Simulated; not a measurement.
# Cr2F6, r2SCAN +U: a self-consistent calculation at fixed positions

Program: an electronic-structure code (development build), plane waves with its own PAW datasets. The cell matches entry 2102652 of the Crystallography Open Database, at 1.035 times its volume per atom.

## Input

Lengths are in Å, energies in eV and positions fractional. Keys for the starting density, mixing and convergence are left out.

```yaml
crystal:
  lattice:
    - [2.52221905, 1.45620301, 4.45608724]
    - [-2.52221905, 1.45620301, 4.45608724]
    - [0.0, -2.91240603, 4.45608724]
  atoms:
    - { symbol: Cr, position: [0.0, 0.0, 0.0], spin: 3.0 }
    - { symbol: Cr, position: [0.5, 0.5, 0.5], spin: 3.0 }
    - { symbol: F, position: [0.8653, 0.6347, 0.25] }
    - { symbol: F, position: [0.25, 0.8653, 0.6347] }
    - { symbol: F, position: [0.6347, 0.25, 0.8653] }
    - { symbol: F, position: [0.1347, 0.3653, 0.75] }
    - { symbol: F, position: [0.75, 0.1347, 0.3653] }
    - { symbol: F, position: [0.3653, 0.75, 0.1347] }
kpoints:
  mp_grid: { grid: [4, 4, 4], shift: [0.5, 0.5, 0.5] }
magnetization:
  spin_polarized: true
scf:
  occupations: { method: fermi_dirac }
hamiltonian:
  pseudopotentials: { kind: paw }
  xc: r2scan
  hubbard:
    projectors: all-electron-ortho-atomic
    sites: [{ species: Cr, l: d, u_eff: 5.9 }]
basis:
  ecutwfc: 500
```

## Result

- Free energy: -11625.8803 eV per cell, -1453.2350 eV per atom (its zero depends on the PAW datasets)
- Energy extrapolated to zero smearing: -11625.8803 eV per cell
- Valence electrons: 70
- k-points at the start of the run: 10
- Spin: collinear
- Total spin moment of the cell: about 6.0 μB

Electrons near each atom are the smooth valence density's integral over a sphere (radii in Å: Cr 1.40, F 0.96). The spheres may overlap, only waves up to 11 Å⁻¹ are summed, and the values aren't ionic charges. The spin moments are the program's own, from other spheres that don't overlap.

| Atom | Electrons | Spin moment, μB |
|---|---|---|
| Cr 1 | 13.93 | 2.46 |
| Cr 2 | 13.93 | 2.46 |
| F 3 | 6.80 | 0.00 |
| F 4 | 6.80 | 0.00 |
| F 5 | 6.80 | 0.00 |
| F 6 | 6.80 | 0.00 |
| F 7 | 6.80 | 0.00 |
| F 8 | 6.80 | 0.00 |

Long-wave Fourier components of the smooth valence density, as its integral over the cell times exp(-iG·r), in electrons:

| h k l | d, Å | Re | Im |
|---|---|---|---|
| 0 1 1 | 3.657 | 26.1 | 0.00 |
| 1 1 0 | 3.657 | 26.1 | 0.00 |
| 1 0 1 | 3.657 | 26.1 | 0.00 |
| 1 1 2 | 2.654 | 11.6 | 0.00 |
| 1 2 1 | 2.654 | 11.6 | 0.00 |
| 2 1 1 | 2.654 | 11.6 | 0.00 |
| 0 1 -1 | 2.522 | 2.61 | 0.00 |
| 1 0 -1 | 2.522 | 2.61 | 0.00 |
| 1 -1 0 | 2.522 | 2.61 | 0.00 |
| 2 2 2 | 2.228 | -12.2 | 0.00 |
| 0 2 1 | 2.195 | -20.4 | 0.00 |
| 1 2 0 | 2.195 | 20.4 | 0.00 |
| 0 1 2 | 2.195 | 20.4 | 0.00 |
| 1 0 2 | 2.195 | -20.4 | 0.00 |

This state isn't known to be the ground state.
